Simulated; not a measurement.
# Li2K4P2H8, PBE: a self-consistent calculation at fixed positions

Program: an electronic-structure code (development build), plane waves with its own PAW datasets. The cell is a known structure type with other elements put in, then strained and with its atoms displaced. It was generated, and needn't be a real material.

## Input

Lengths are in Å, energies in eV and positions fractional. Keys for the starting density, mixing and convergence are left out.

```yaml
crystal:
  lattice:
    - [5.391122, 0.016179, -0.034874]
    - [2.679234, -5.495601, -0.059289]
    - [0.048021, -0.057105, -7.541983]
  atoms:
    - { symbol: Li, position: [0.696354, 0.623281, 0.961309] }
    - { symbol: Li, position: [0.274951, 0.41272, 0.467368] }
    - { symbol: K, position: [0.125247, 0.761987, 0.216035] }
    - { symbol: K, position: [0.888132, 0.209798, 0.714576] }
    - { symbol: K, position: [0.39642, 0.159927, 0.032389] }
    - { symbol: K, position: [0.551394, 0.845286, 0.548381] }
    - { symbol: P, position: [0.230796, 0.577355, 0.777325] }
    - { symbol: P, position: [0.803178, 0.397359, 0.254254] }
    - { symbol: H, position: [0.163842, 0.708798, 0.602755] }
    - { symbol: H, position: [0.868719, 0.278649, 0.082878] }
    - { symbol: H, position: [0.338726, 0.355507, 0.715684] }
    - { symbol: H, position: [0.667599, 0.64667, 0.246173] }
    - { symbol: H, position: [0.337695, 0.716667, 0.862718] }
    - { symbol: H, position: [0.649374, 0.290526, 0.349323] }
    - { symbol: H, position: [0.909206, 0.715559, 0.870465] }
    - { symbol: H, position: [0.089595, 0.299642, 0.350047] }
kpoints:
  mp_grid: { grid: [4, 3, 3], shift: [0.0, 0.0, 0.0] }
magnetization:
  spin_polarized: false
scf:
  occupations: { method: fermi_dirac }
  lower_state_search: "off"
hamiltonian:
  pseudopotentials: { kind: paw }
  xc: pbe
basis:
  ecutwfc: 420
```

## Result

- Free energy: -8190.5364 eV per cell, -511.9085 eV per atom (its zero depends on the PAW datasets)
- Energy extrapolated to zero smearing: -8190.4341 eV per cell
- Valence electrons: 60
- k-points at the start of the run: 19
- Spin: not polarised

Electrons near each atom are the smooth valence density's integral over a sphere (radii in Å: Li 1.40, K 1.40, P 1.39, H 0.66). The spheres may overlap, only waves up to 11 Å⁻¹ are summed, and the values aren't ionic charges.

| Atom | Electrons |
|---|---|
| Li 1 | 2.96 |
| Li 2 | 2.97 |
| K 3 | 7.91 |
| K 4 | 7.90 |
| K 5 | 7.93 |
| K 6 | 7.91 |
| P 7 | 5.42 |
| P 8 | 5.36 |
| H 9 | 0.73 |
| H 10 | 0.73 |
| H 11 | 0.84 |
| H 12 | 0.77 |
| H 13 | 0.78 |
| H 14 | 0.72 |
| H 15 | 0.67 |
| H 16 | 0.69 |

Long-wave Fourier components of the smooth valence density, as its integral over the cell times exp(-iG·r), in electrons:

| h k l | d, Å | Re | Im |
|---|---|---|---|
| 0 0 1 | 7.541 | 0.82 | 0.79 |
| 0 1 0 | 5.503 | -2.07 | 0.05 |
| 1 0 0 | 4.853 | -1.03 | -2.92 |
| 1 1 0 | 4.830 | -0.11 | -1.11 |
| 0 1 1 | 4.478 | 3.58 | -2.58 |
| 0 1 -1 | 4.413 | -4.05 | -5.13 |
| 1 1 1 | 4.101 | 1.15 | 3.72 |
| 1 0 1 | 4.090 | -2.12 | -4.13 |
| 1 0 -1 | 4.072 | 3.41 | -1.77 |
| 1 1 -1 | 4.034 | -3.10 | 2.97 |
| 0 0 2 | 3.770 | -2.97 | -6.67 |
| 0 1 2 | 3.133 | 4.72 | -5.42 |
| 0 1 -2 | 3.089 | 4.75 | 5.32 |
| 1 -1 0 | 3.042 | -6.25 | 1.75 |

This state isn't known to be the ground state.
